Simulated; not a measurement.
# Mn4Sr8O8, PBE +U: a self-consistent calculation at fixed positions

Program: an electronic-structure code (development build), plane waves with its own PAW datasets. The cell is a known structure type with other elements put in, at an estimated volume. It was generated, and needn't be a real material.

## Input

Lengths are in Å, energies in eV and positions fractional. Keys for the starting density, mixing and convergence are left out.

```yaml
crystal:
  lattice:
    - [6.16497055, 0.0, 0.0]
    - [1.54124313, -5.54191549, 0.0]
    - [0.0, 0.0, -9.05070279]
  atoms:
    - { symbol: Mn, position: [0.06095, 0.7562, 0.0] }
    - { symbol: Mn, position: [0.56095, 0.7562, 0.0] }
    - { symbol: Mn, position: [0.43905, 0.2438, 0.5] }
    - { symbol: Mn, position: [0.93905, 0.2438, 0.5] }
    - { symbol: Sr, position: [0.1972, 0.2112, 0.1526] }
    - { symbol: Sr, position: [0.6972, 0.2112, 0.1526] }
    - { symbol: Sr, position: [0.3028, 0.7888, 0.6526] }
    - { symbol: Sr, position: [0.8028, 0.7888, 0.6526] }
    - { symbol: Sr, position: [0.07395, 0.7042, 0.3306] }
    - { symbol: Sr, position: [0.57395, 0.7042, 0.3306] }
    - { symbol: Sr, position: [0.42605, 0.2958, 0.8306] }
    - { symbol: Sr, position: [0.92605, 0.2958, 0.8306] }
    - { symbol: O, position: [0.23995, 0.0402, 0.4099] }
    - { symbol: O, position: [0.73995, 0.0402, 0.4099] }
    - { symbol: O, position: [0.26005, 0.9598, 0.9099] }
    - { symbol: O, position: [0.76005, 0.9598, 0.9099] }
    - { symbol: O, position: [0.13975, 0.441, 0.5922] }
    - { symbol: O, position: [0.63975, 0.441, 0.5922] }
    - { symbol: O, position: [0.36025, 0.559, 0.0922] }
    - { symbol: O, position: [0.86025, 0.559, 0.0922] }
kpoints:
  mp_grid: { grid: [3, 3, 2], shift: [0.0, 0.0, 0.0] }
magnetization:
  spin_polarized: true
scf:
  occupations: { method: fermi_dirac }
hamiltonian:
  pseudopotentials: { kind: paw }
  xc: pbe
  hubbard:
    projectors: all-electron-ortho-atomic
    sites: [{ species: Mn, l: d, u_eff: 2.77 }]
basis:
  ecutwfc: 420
```

## Result

- Free energy: -48489.3737 eV per cell, -2424.4687 eV per atom (its zero depends on the PAW datasets)
- Energy extrapolated to zero smearing: -48489.2679 eV per cell
- Valence electrons: 188
- k-points at the start of the run: 10
- Spin: collinear
- Total spin moment of the cell: about 13.1 μB

Electrons near each atom are the smooth valence density's integral over a sphere (radii in Å: Mn 1.40, Sr 1.40, O 0.95). The spheres may overlap, only waves up to 11 Å⁻¹ are summed, and the values aren't ionic charges. The spin moments are the program's own, from other spheres that don't overlap.

| Atom | Electrons | Spin moment, μB |
|---|---|---|
| Mn 1 | 14.57 | 3.58 |
| Mn 2 | 14.57 | 3.58 |
| Mn 3 | 14.57 | 3.58 |
| Mn 4 | 14.57 | 3.58 |
| Sr 5 | 8.29 | -0.10 |
| Sr 6 | 8.29 | -0.10 |
| Sr 7 | 8.29 | -0.10 |
| Sr 8 | 8.29 | -0.10 |
| Sr 9 | 8.25 | -0.09 |
| Sr 10 | 8.25 | -0.09 |
| Sr 11 | 8.25 | -0.09 |
| Sr 12 | 8.25 | -0.09 |
| O 13 | 5.69 | 0.03 |
| O 14 | 5.69 | 0.03 |
| O 15 | 5.69 | 0.03 |
| O 16 | 5.69 | 0.03 |
| O 17 | 5.67 | 0.03 |
| O 18 | 5.67 | 0.03 |
| O 19 | 5.67 | 0.03 |
| O 20 | 5.67 | 0.03 |

Long-wave Fourier components of the smooth valence density, as its integral over the cell times exp(-iG·r), in electrons:

| h k l | d, Å | Re | Im |
|---|---|---|---|
| 0 1 0 | 5.542 | 1.71 | 0.00 |
| 0 1 1 | 4.726 | 2.50 | 33.4 |
| 0 1 -1 | 4.726 | -2.50 | 33.4 |
| 0 0 2 | 4.525 | 44.0 | -2.84 |
| 0 1 2 | 3.505 | 4.02 | 23.4 |
| 0 1 -2 | 3.505 | 4.02 | -23.4 |
| 2 1 0 | 2.970 | 5.53 | 0.00 |
| 2 0 0 | 2.970 | 5.53 | 0.00 |
| 2 1 1 | 2.822 | 12.3 | 11.3 |
| 2 1 -1 | 2.822 | -12.3 | 11.3 |
| 2 0 1 | 2.822 | -12.3 | -11.3 |
| 2 0 -1 | 2.822 | 12.3 | -11.3 |
| 0 2 0 | 2.771 | -40.1 | 0.00 |
| 0 1 3 | 2.650 | -2.99 | 66.5 |

This state isn't known to be the ground state.
